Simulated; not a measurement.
# Pb6La2, PBE: a self-consistent calculation at fixed positions

Program: an electronic-structure code (development build), plane waves with its own PAW datasets. The cell is strained, with displaced atoms. It was generated, and needn't be a real material.

## Input

Lengths are in Å, energies in eV and positions fractional. Keys for the starting density, mixing and convergence are left out.

```yaml
crystal:
  lattice:
    - [4.74086, 0.046799, -4.921738]
    - [0.052376, 4.722983, 0.005577]
    - [4.742244, 0.057952, 4.923121]
  atoms:
    - { symbol: Pb, position: [0.231329, 0.494288, 0.735063] }
    - { symbol: Pb, position: [0.75817, 0.443245, 0.221153] }
    - { symbol: Pb, position: [0.002226, 0.023302, 0.488902] }
    - { symbol: Pb, position: [0.477364, 0.00645, 0.001618] }
    - { symbol: Pb, position: [0.221232, 0.558088, 0.236628] }
    - { symbol: Pb, position: [0.730211, 0.525108, 0.731948] }
    - { symbol: La, position: [0.998158, 0.975626, 0.996397] }
    - { symbol: La, position: [0.504177, 0.981416, 0.484463] }
kpoints:
  mp_grid: { grid: [3, 4, 3], shift: [0.5, 0.5, 0.5] }
magnetization:
  spin_polarized: false
scf:
  occupations: { method: fermi_dirac }
  lower_state_search: "off"
hamiltonian:
  pseudopotentials: { kind: paw }
  xc: pbe
basis:
  ecutwfc: 420
```

## Result

- Free energy: -83940.8113 eV per cell, -10492.6014 eV per atom (its zero depends on the PAW datasets)
- Energy extrapolated to zero smearing: -83940.7268 eV per cell
- Valence electrons: 106
- k-points at the start of the run: 18
- Spin: not polarised

Electrons near each atom are the smooth valence density's integral over a sphere (radii in Å: Pb 1.40, La 1.40). The spheres may overlap, only waves up to 11 Å⁻¹ are summed, and the values aren't ionic charges.

| Atom | Electrons |
|---|---|
| Pb 1 | 12.10 |
| Pb 2 | 12.13 |
| Pb 3 | 12.13 |
| Pb 4 | 12.11 |
| Pb 5 | 12.18 |
| Pb 6 | 12.11 |
| La 7 | 8.34 |
| La 8 | 8.29 |

Long-wave Fourier components of the smooth valence density, as its integral over the cell times exp(-iG·r), in electrons:

| h k l | d, Å | Re | Im |
|---|---|---|---|
| 0 0 1 | 6.830 | 0.79 | -1.52 |
| 1 0 0 | 6.828 | 2.86 | -1.38 |
| 1 0 -1 | 4.922 | -6.72 | 1.68 |
| 1 0 1 | 4.741 | -6.70 | -2.93 |
| 0 1 0 | 4.722 | -5.90 | 1.31 |
| 0 1 1 | 3.917 | -1.34 | -1.58 |
| 1 1 0 | 3.910 | 2.70 | -1.85 |
| 1 -1 0 | 3.858 | -6.62 | -0.72 |
| 0 1 -1 | 3.853 | 0.79 | 3.06 |
| 0 0 2 | 3.415 | -6.44 | -5.77 |
| 2 0 0 | 3.414 | -6.56 | -4.20 |
| 1 -1 -1 | 3.412 | -7.75 | -14.1 |
| 1 1 -1 | 3.404 | -6.77 | 6.70 |
| 1 1 1 | 3.383 | -6.21 | -4.38 |

This state isn't known to be the ground state.
